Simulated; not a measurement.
# Ga4Au4Ca4, PBEsol with spin-orbit coupling: a self-consistent calculation at fixed positions

Program: an electronic-structure code (development build), plane waves with its own PAW datasets. The cell is strained, with displaced atoms. It was generated, and needn't be a real material.

## Input

Lengths are in Å, energies in eV and positions fractional. Keys for the starting density, mixing and convergence are left out.

```yaml
crystal:
  lattice:
    - [7.065246, 0.002299, 0.000614]
    - [0.001434, 4.409066, 0.00014]
    - [0.000652, 0.000238, 7.50231]
  atoms:
    - { symbol: Ga, position: [0.172379, 0.244903, 0.079047] }
    - { symbol: Ga, position: [0.299375, 0.73475, 0.562838] }
    - { symbol: Ga, position: [0.705091, 0.260017, 0.406501] }
    - { symbol: Ga, position: [0.823576, 0.746176, 0.921764] }
    - { symbol: Au, position: [0.288222, 0.27266, 0.385232] }
    - { symbol: Au, position: [0.206736, 0.693729, 0.92762] }
    - { symbol: Au, position: [0.791874, 0.273868, 0.066197] }
    - { symbol: Au, position: [0.683587, 0.738542, 0.615195] }
    - { symbol: Ca, position: [0.006242, 0.236181, 0.696525] }
    - { symbol: Ca, position: [0.484944, 0.739168, 0.196782] }
    - { symbol: Ca, position: [0.545609, 0.260226, 0.810135] }
    - { symbol: Ca, position: [0.00436, 0.739545, 0.270948] }
kpoints:
  mp_grid: { grid: [3, 4, 3], shift: [0.5, 0.0, 0.5] }
magnetization:
  noncollinear: true
  spin_orbit: true
scf:
  occupations: { method: fermi_dirac, width: 0.0468 }
hamiltonian:
  pseudopotentials: { kind: paw_fr }
  xc: pbesol
basis:
  ecutwfc: 420
```

## Result

- Free energy: -74330.6469 eV per cell, -6194.2206 eV per atom (its zero depends on the PAW datasets)
- Energy extrapolated to zero smearing: -74330.6310 eV per cell
- Valence electrons: 168
- k-points at the start of the run: 19
- Spin: spinor wavefunctions, with every site's spin moment under 0.01 μB

Electrons near each atom are the smooth valence density's integral over a sphere (radii in Å: Ga 1.40, Au 1.40, Ca 1.40). The spheres may overlap, only waves up to 11 Å⁻¹ are summed, and the values aren't ionic charges.

| Atom | Electrons |
|---|---|
| Ga 1 | 12.50 |
| Ga 2 | 12.15 |
| Ga 3 | 12.05 |
| Ga 4 | 12.46 |
| Au 5 | 18.05 |
| Au 6 | 18.08 |
| Au 7 | 18.17 |
| Au 8 | 18.00 |
| Ca 9 | 8.57 |
| Ca 10 | 8.62 |
| Ca 11 | 8.70 |
| Ca 12 | 8.63 |

Long-wave Fourier components of the smooth valence density, as its integral over the cell times exp(-iG·r), in electrons:

| h k l | d, Å | Re | Im |
|---|---|---|---|
| 0 0 1 | 7.502 | 7.64 | -2.00 |
| 1 0 0 | 7.065 | 2.36 | 0.35 |
| 1 0 1 | 5.144 | 12.2 | 1.43 |
| 1 0 -1 | 5.143 | 30.3 | 4.07 |
| 0 1 0 | 4.409 | -13.1 | -0.62 |
| 0 1 1 | 3.801 | -26.3 | -0.63 |
| 0 1 -1 | 3.801 | 20.4 | -0.82 |
| 0 0 2 | 3.751 | 21.7 | 0.80 |
| 1 1 0 | 3.742 | 4.09 | 0.23 |
| 1 -1 0 | 3.739 | -2.94 | 6.42 |
| 2 0 0 | 3.533 | -47.3 | -6.91 |
| 1 1 1 | 3.349 | 7.22 | 3.84 |
| 1 1 -1 | 3.348 | 6.61 | 3.90 |
| 1 -1 1 | 3.347 | -14.7 | -1.69 |

This state isn't known to be the ground state.
